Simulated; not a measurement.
# Ge2Mn2La, a composed functional: a self-consistent calculation at fixed positions

Program: an electronic-structure code (development build), plane waves with its own PAW datasets. The cell is a known structure type with other elements put in, at an estimated volume. It was generated, and needn't be a real material.

## Input

Lengths are in Å, energies in eV and positions fractional. Keys for the starting density, mixing and convergence are left out.

```yaml
crystal:
  lattice:
    - [0.0, 4.128351, 0.0]
    - [4.128351, 0.0, 0.0]
    - [2.064175, 2.064175, -5.166993]
  atoms:
    - { symbol: Ge, position: [0.373, 0.373, 0.254] }
    - { symbol: Ge, position: [0.627, 0.627, 0.746] }
    - { symbol: Mn, position: [0.75, 0.25, 0.5] }
    - { symbol: Mn, position: [0.25, 0.75, 0.5] }
    - { symbol: La, position: [0.0, 0.0, 0.0] }
kpoints:
  mp_grid: { grid: [5, 5, 4], shift: [0.0, 0.0, 0.5] }
magnetization:
  spin_polarized: false
scf:
  occupations: { method: fermi_dirac, width: 0.0106 }
  lower_state_search: "off"
hamiltonian:
  pseudopotentials: { kind: paw }
  xc: { exchange: rpw86, correlation: lyp }
basis:
  ecutwfc: 420
```

## Result

- Free energy: -22801.7756 eV per cell, -4560.3551 eV per atom (its zero depends on the PAW datasets)
- Energy extrapolated to zero smearing: -22801.7738 eV per cell
- Valence electrons: 69
- k-points at the start of the run: 30
- Spin: not polarised

Electrons near each atom are the smooth valence density's integral over a sphere (radii in Å: Ge 1.40, Mn 1.40, La 1.40). The spheres may overlap, only waves up to 11 Å⁻¹ are summed, and the values aren't ionic charges.

| Atom | Electrons |
|---|---|
| Ge 1 | 13.42 |
| Ge 2 | 13.42 |
| Mn 3 | 14.72 |
| Mn 4 | 14.72 |
| La 5 | 8.39 |

Long-wave Fourier components of the smooth valence density, as its integral over the cell times exp(-iG·r), in electrons:

| h k l | d, Å | Re | Im |
|---|---|---|---|
| 0 0 1 | 5.167 | -19.4 | 0.00 |
| 0 1 0 | 3.834 | -9.65 | 0.00 |
| 0 1 1 | 3.834 | -9.64 | 0.00 |
| 1 0 0 | 3.834 | -9.65 | 0.00 |
| 1 0 1 | 3.834 | -9.64 | 0.00 |
| 1 1 1 | 2.919 | 2.40 | 0.00 |
| 1 -1 0 | 2.919 | 2.41 | 0.00 |
| 0 1 -1 | 2.645 | 16.4 | 0.00 |
| 1 0 -1 | 2.645 | 16.4 | 0.00 |
| 0 1 2 | 2.645 | 16.4 | 0.00 |
| 1 0 2 | 2.645 | 16.4 | 0.00 |
| 0 0 2 | 2.583 | 3.93 | 0.00 |
| 1 1 0 | 2.542 | 21.1 | 0.00 |
| 1 1 2 | 2.542 | 21.1 | 0.00 |

This state isn't known to be the ground state.
